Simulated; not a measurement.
# SeAu, a composed functional: a self-consistent calculation at fixed positions

Program: an electronic-structure code (development build), plane waves with its own PAW datasets. The cell is a known structure type with other elements put in, at an estimated volume. It was generated, and needn't be a real material.

## Input

Lengths are in Å, energies in eV and positions fractional. Keys for the starting density, mixing and convergence are left out.

```yaml
crystal:
  lattice:
    - [3.540397, 0.0, 0.0]
    - [0.0, 3.540397, 0.0]
    - [0.0, 0.0, 3.540397]
  atoms:
    - { symbol: Se, position: [0.5, 0.5, 0.5] }
    - { symbol: Au, position: [0.0, 0.0, 0.0] }
kpoints:
  mp_grid: { grid: [5, 5, 5], shift: [0.0, 0.0, 0.0] }
magnetization:
  spin_polarized: false
scf:
  occupations: { method: fermi_dirac, width: 0.1111 }
  lower_state_search: "off"
hamiltonian:
  pseudopotentials: { kind: paw }
  xc: { exchange: r2scan, correlation: pbe }
basis:
  ecutwfc: 500
```

## Result

- Free energy: -18637.9908 eV per cell, -9318.9954 eV per atom (its zero depends on the PAW datasets)
- Energy extrapolated to zero smearing: -18637.9474 eV per cell
- Valence electrons: 35
- k-points at the start of the run: 10
- Spin: not polarised

Electrons near each atom are the smooth valence density's integral over a sphere (radii in Å: Se 1.40, Au 1.40). The spheres may overlap, only waves up to 11 Å⁻¹ are summed, and the values aren't ionic charges.

| Atom | Electrons |
|---|---|
| Se 1 | 14.78 |
| Au 2 | 17.58 |

Long-wave Fourier components of the smooth valence density, as the integral over the cell of the density times exp(-iG·r), in electrons:

| h k l | d, Å | Re | Im |
|---|---|---|---|
| 0 0 1 | 3.540 | 1.37 | 0.00 |
| 0 1 0 | 3.540 | 1.37 | 0.00 |
| 1 0 0 | 3.540 | 1.37 | 0.00 |
| 0 1 1 | 2.503 | 19.3 | 0.00 |
| 0 1 -1 | 2.503 | 19.3 | 0.00 |
| 1 0 1 | 2.503 | 19.3 | 0.00 |
| 1 0 -1 | 2.503 | 19.3 | 0.00 |
| 1 1 0 | 2.503 | 19.3 | 0.00 |
| 1 -1 0 | 2.503 | 19.3 | 0.00 |
| 1 1 1 | 2.044 | -0.49 | 0.00 |
| 1 1 -1 | 2.044 | -0.49 | 0.00 |
| 1 -1 1 | 2.044 | -0.49 | 0.00 |
| 1 -1 -1 | 2.044 | -0.49 | 0.00 |
| 0 0 2 | 1.770 | 12.5 | 0.00 |

This state isn't known to be the ground state.
